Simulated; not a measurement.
# Tb3In3Rh3, r2SCAN: a self-consistent calculation at fixed positions

Program: an electronic-structure code (development build), plane waves with its own PAW datasets. The cell matches entry 1534765 of the Crystallography Open Database, at 0.973 times its volume per atom.

## Input

Lengths are in Å, energies in eV and positions fractional. Keys for the starting density, mixing and convergence are left out.

```yaml
crystal:
  lattice:
    - [3.705471, 6.418064, 0.0]
    - [-3.705471, 6.418064, 0.0]
    - [0.0, 0.0, 3.867957]
  atoms:
    - { symbol: Tb, position: [0.59278, 0.40722, 0.5] }
    - { symbol: Tb, position: [0.40722, 0.0, 0.5] }
    - { symbol: Tb, position: [0.0, 0.59278, 0.5] }
    - { symbol: In, position: [0.2555, 0.7445, 0.0] }
    - { symbol: In, position: [0.7445, 0.0, 0.0] }
    - { symbol: In, position: [0.0, 0.2555, 0.0] }
    - { symbol: Rh, position: [0.0, 0.0, 0.5] }
    - { symbol: Rh, position: [0.3333, 0.3334, 0.0] }
    - { symbol: Rh, position: [0.6667, 0.6666, 0.0] }
kpoints:
  mp_grid: { grid: [3, 3, 5], shift: [0.0, 0.0, 0.5] }
magnetization:
  spin_polarized: false
scf:
  occupations: { method: cold, width: 0.0103 }
hamiltonian:
  pseudopotentials: { kind: paw }
  xc: r2scan
basis:
  ecutwfc: 500
```

## Result

- Free energy: -65942.0460 eV per cell, -7326.8940 eV per atom (its zero depends on the PAW datasets)
- Energy extrapolated to zero smearing: -65942.0460 eV per cell
- Valence electrons: 147
- k-points at the start of the run: 23 (the crystal's symmetry wasn't imposed)
- Spin: not polarised

Electrons near each atom are the smooth valence density's integral over a sphere (radii in Å: Tb 1.40, In 1.40, Rh 1.40). The spheres may overlap, only waves up to 11 Å⁻¹ are summed, and the values aren't ionic charges.

| Atom | Electrons |
|---|---|
| Tb 1 | 16.86 |
| Tb 2 | 16.86 |
| Tb 3 | 16.86 |
| In 4 | 11.69 |
| In 5 | 11.69 |
| In 6 | 11.69 |
| Rh 7 | 16.47 |
| Rh 8 | 16.38 |
| Rh 9 | 16.37 |

Long-wave Fourier components of the smooth valence density, as its integral over the cell times exp(-iG·r), in electrons:

| h k l | d, Å | Re | Im |
|---|---|---|---|
| 0 1 0 | 6.418 | -0.61 | 0.01 |
| 1 0 0 | 6.418 | -0.60 | 0.01 |
| 1 1 0 | 6.418 | -0.60 | -0.01 |
| 0 0 1 | 3.868 | -0.66 | 0.00 |
| 1 -1 0 | 3.705 | 11.0 | -8.53 |
| 1 2 0 | 3.705 | 11.0 | -8.53 |
| 2 1 0 | 3.705 | 11.0 | 8.53 |
| 0 1 1 | 3.313 | -7.41 | 0.01 |
| 0 1 -1 | 3.313 | -7.41 | 0.01 |
| 1 0 1 | 3.313 | -7.39 | 0.01 |
| 1 0 -1 | 3.313 | -7.40 | 0.01 |
| 1 1 1 | 3.313 | -7.39 | -0.01 |
| 1 1 -1 | 3.313 | -7.40 | -0.01 |
| 0 2 0 | 3.209 | 13.8 | 0.02 |

This state isn't known to be the ground state.
